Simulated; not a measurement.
# Bi8Sc4, a composed functional: a self-consistent calculation at fixed positions

Program: an electronic-structure code (development build), plane waves with its own PAW datasets. The cell is a known structure type with other elements put in, at an estimated volume. It was generated, and needn't be a real material.

## Input

Lengths are in Å, energies in eV and positions fractional. Keys for the starting density, mixing and convergence are left out.

```yaml
crystal:
  lattice:
    - [-5.939252, 0.0, 0.0]
    - [2.969626, 0.0, 10.037773]
    - [2.969626, 5.313279, 0.0]
  atoms:
    - { symbol: Bi, position: [0.04615, 0.0923, 0.25] }
    - { symbol: Bi, position: [0.20385, 0.4077, 0.25] }
    - { symbol: Bi, position: [0.95385, 0.9077, 0.75] }
    - { symbol: Bi, position: [0.79615, 0.5923, 0.75] }
    - { symbol: Bi, position: [0.4571, 0.25, 0.9142] }
    - { symbol: Bi, position: [0.7929, 0.25, 0.5858] }
    - { symbol: Bi, position: [0.5429, 0.75, 0.0858] }
    - { symbol: Bi, position: [0.2071, 0.75, 0.4142] }
    - { symbol: Sc, position: [0.49898, 0.99796, 0.25] }
    - { symbol: Sc, position: [0.75102, 0.50204, 0.25] }
    - { symbol: Sc, position: [0.50102, 0.00204, 0.75] }
    - { symbol: Sc, position: [0.24898, 0.49796, 0.75] }
kpoints:
  mp_grid: { grid: [4, 2, 4], shift: [0.0, 0.5, 0.0] }
magnetization:
  spin_polarized: false
scf:
  occupations: { method: fermi_dirac }
  lower_state_search: "off"
hamiltonian:
  pseudopotentials: { kind: paw }
  xc:
    exchange: { pbe: { weight: 1.0, kappa: 0.878, mu: 0.2011 } }
    correlation: pbesol
basis:
  ecutwfc: 420
```

## Result

- Free energy: -107610.7465 eV per cell, -8967.5622 eV per atom (its zero depends on the PAW datasets)
- Energy extrapolated to zero smearing: -107610.5829 eV per cell
- Valence electrons: 164
- k-points at the start of the run: 10
- Spin: not polarised

Electrons near each atom are the smooth valence density's integral over a sphere (radii in Å: Bi 1.40, Sc 1.40). The spheres may overlap, only waves up to 11 Å⁻¹ are summed, and the values aren't ionic charges.

| Atom | Electrons |
|---|---|
| Bi 1 | 12.88 |
| Bi 2 | 12.88 |
| Bi 3 | 12.88 |
| Bi 4 | 12.88 |
| Bi 5 | 12.89 |
| Bi 6 | 12.90 |
| Bi 7 | 12.89 |
| Bi 8 | 12.90 |
| Sc 9 | 9.62 |
| Sc 10 | 9.62 |
| Sc 11 | 9.62 |
| Sc 12 | 9.62 |

Long-wave Fourier components of the smooth valence density, as its integral over the cell times exp(-iG·r), in electrons:

| h k l | d, Å | Re | Im |
|---|---|---|---|
| 1 0 0 | 5.020 | -4.62 | 0.00 |
| 1 0 -1 | 5.020 | -4.62 | 0.00 |
| 1 -1 0 | 5.020 | -4.62 | 0.00 |
| 1 -1 -1 | 5.020 | 4.62 | 0.00 |
| 0 2 0 | 5.019 | 6.97 | 0.00 |
| 0 1 1 | 4.696 | -1.13 | 0.00 |
| 0 1 -1 | 4.696 | 1.13 | 0.00 |
| 1 1 0 | 4.098 | -4.14 | 0.00 |
| 1 1 -1 | 4.098 | 4.14 | 0.00 |
| 1 -2 0 | 4.098 | -4.15 | 0.00 |
| 1 -2 -1 | 4.098 | -4.15 | 0.00 |
| 1 2 0 | 3.174 | 17.6 | 0.00 |
| 1 2 -1 | 3.174 | 17.6 | 0.00 |
| 1 -3 0 | 3.174 | 17.6 | 0.00 |

This state isn't known to be the ground state.
